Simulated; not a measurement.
# GeLuAu2, r2SCAN +U: a self-consistent calculation at fixed positions

Program: an electronic-structure code (development build), plane waves with its own PAW datasets. The cell is a known structure type with other elements put in, then strained and with its atoms displaced. It was generated, and needn't be a real material.

## Input

Lengths are in Å, energies in eV and positions fractional. Keys for the starting density, mixing and convergence are left out.

```yaml
crystal:
  lattice:
    - [0.011329, 3.274102, 3.272917]
    - [3.366953, -0.00148, 3.285727]
    - [3.300437, 3.220395, 0.065036]
  atoms:
    - { symbol: Ge, position: [0.480465, 0.482752, 0.550498] }
    - { symbol: Lu, position: [0.986624, 0.01889, 0.988413] }
    - { symbol: Au, position: [0.255657, 0.257182, 0.256546] }
    - { symbol: Au, position: [0.699861, 0.74343, 0.807855] }
kpoints:
  mp_grid: { grid: [5, 5, 5], shift: [0.5, 0.5, 0.0] }
magnetization:
  spin_polarized: false
scf:
  occupations: { method: fermi_dirac, width: 0.0154 }
  lower_state_search: "off"
hamiltonian:
  pseudopotentials: { kind: paw }
  xc: r2scan
  hubbard:
    projectors: all-electron-ortho-atomic
    sites: [{ species: Au, l: d, u_eff: 7.42 }]
basis:
  ecutwfc: 500
```

## Result

- Free energy: -45372.6550 eV per cell, -11343.1638 eV per atom (its zero depends on the PAW datasets)
- Energy extrapolated to zero smearing: -45372.6538 eV per cell
- Valence electrons: 77
- k-points at the start of the run: 63
- Spin: not polarised

Electrons near each atom are the smooth valence density's integral over a sphere (radii in Å: Ge 1.40, Lu 1.40, Au 1.40). The spheres may overlap, only waves up to 11 Å⁻¹ are summed, and the values aren't ionic charges.

| Atom | Electrons |
|---|---|
| Ge 1 | 12.91 |
| Lu 2 | 23.01 |
| Au 3 | 18.20 |
| Au 4 | 18.18 |

Eigenvalues of the Hubbard occupation matrices (for one spin):

- Au 3 5d: 0.96 0.96 0.97 0.98 0.99
- Au 4 5d: 0.96 0.96 0.97 0.98 0.98

Long-wave Fourier components of the smooth valence density, as its integral over the cell times exp(-iG·r), in electrons:

| h k l | d, Å | Re | Im |
|---|---|---|---|
| 0 1 0 | 3.810 | 7.19 | -3.48 |
| 1 1 1 | 3.809 | 10.1 | 1.58 |
| 1 0 0 | 3.792 | 3.64 | -0.39 |
| 0 0 1 | 3.709 | 13.2 | 3.88 |
| 0 1 1 | 3.327 | 3.17 | 2.24 |
| 1 0 1 | 3.247 | 2.43 | 2.46 |
| 1 1 0 | 3.246 | 3.34 | -1.72 |
| 1 2 1 | 2.352 | 40.7 | -2.18 |
| 1 -1 0 | 2.344 | 40.1 | 5.56 |
| 2 1 1 | 2.315 | 39.5 | 3.34 |
| 1 1 2 | 2.304 | 38.6 | -6.23 |
| 1 0 -1 | 2.296 | 37.1 | 9.16 |
| 0 1 -1 | 2.277 | 37.8 | 4.00 |
| 0 2 1 | 2.017 | 4.13 | -1.11 |

This state isn't known to be the ground state.
